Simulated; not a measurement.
# CrSe, PBE: a self-consistent calculation at fixed positions

Program: an electronic-structure code (development build), plane waves with its own PAW datasets. The cell is a known structure type with other elements put in, at an estimated volume. It was generated, and needn't be a real material.

## Input

Lengths are in Å, energies in eV and positions fractional. Keys for the starting density, mixing and convergence are left out.

```yaml
crystal:
  lattice:
    - [0.0, 2.68277212, 2.68277212]
    - [2.68277212, 0.0, 2.68277212]
    - [2.68277212, 2.68277212, 0.0]
  atoms:
    - { symbol: Cr, position: [0.0, 0.0, 0.0], spin: 4.0 }
    - { symbol: Se, position: [0.5, 0.5, 0.5] }
kpoints:
  mp_grid: { grid: [6, 6, 6], shift: [0.0, 0.0, 0.0] }
magnetization:
  spin_polarized: true
scf:
  occupations: { method: fermi_dirac }
hamiltonian:
  pseudopotentials: { kind: paw }
  xc: pbe
basis:
  ecutwfc: 420
```

## Result

- Free energy: -8847.3621 eV per cell, -4423.6810 eV per atom (its zero depends on the PAW datasets)
- Energy extrapolated to zero smearing: -8847.3419 eV per cell
- Valence electrons: 30
- k-points at the start of the run: 16
- Spin: collinear
- Total spin moment of the cell: about 4.0 μB

Electrons near each atom are the smooth valence density's integral over a sphere (radii in Å: Cr 1.40, Se 1.40). The spheres may overlap, only waves up to 11 Å⁻¹ are summed, and the values aren't ionic charges. The spin moments are the program's own, from other spheres that don't overlap.

| Atom | Electrons | Spin moment, μB |
|---|---|---|
| Cr 1 | 13.05 | 3.60 |
| Se 2 | 15.18 | -0.07 |

Long-wave Fourier components of the smooth valence density, as the integral over the cell of the density times exp(-iG·r), in electrons:

| h k l | d, Å | Re | Im |
|---|---|---|---|
| 0 0 1 | 3.098 | -1.55 | 0.00 |
| 0 1 0 | 3.098 | -1.55 | 0.00 |
| 1 0 0 | 3.098 | -1.55 | 0.00 |
| 1 1 1 | 3.098 | -1.55 | 0.00 |
| 0 1 1 | 2.683 | 18.8 | 0.00 |
| 1 0 1 | 2.683 | 18.8 | 0.00 |
| 1 1 0 | 2.683 | 18.8 | 0.00 |
| 0 1 -1 | 1.897 | 13.7 | 0.00 |
| 1 0 -1 | 1.897 | 13.7 | 0.00 |
| 1 1 2 | 1.897 | 13.7 | 0.00 |
| 1 -1 0 | 1.897 | 13.7 | 0.00 |
| 1 2 1 | 1.897 | 13.7 | 0.00 |
| 2 1 1 | 1.897 | 13.7 | 0.00 |
| 0 1 2 | 1.618 | -0.99 | 0.00 |

This state isn't known to be the ground state.
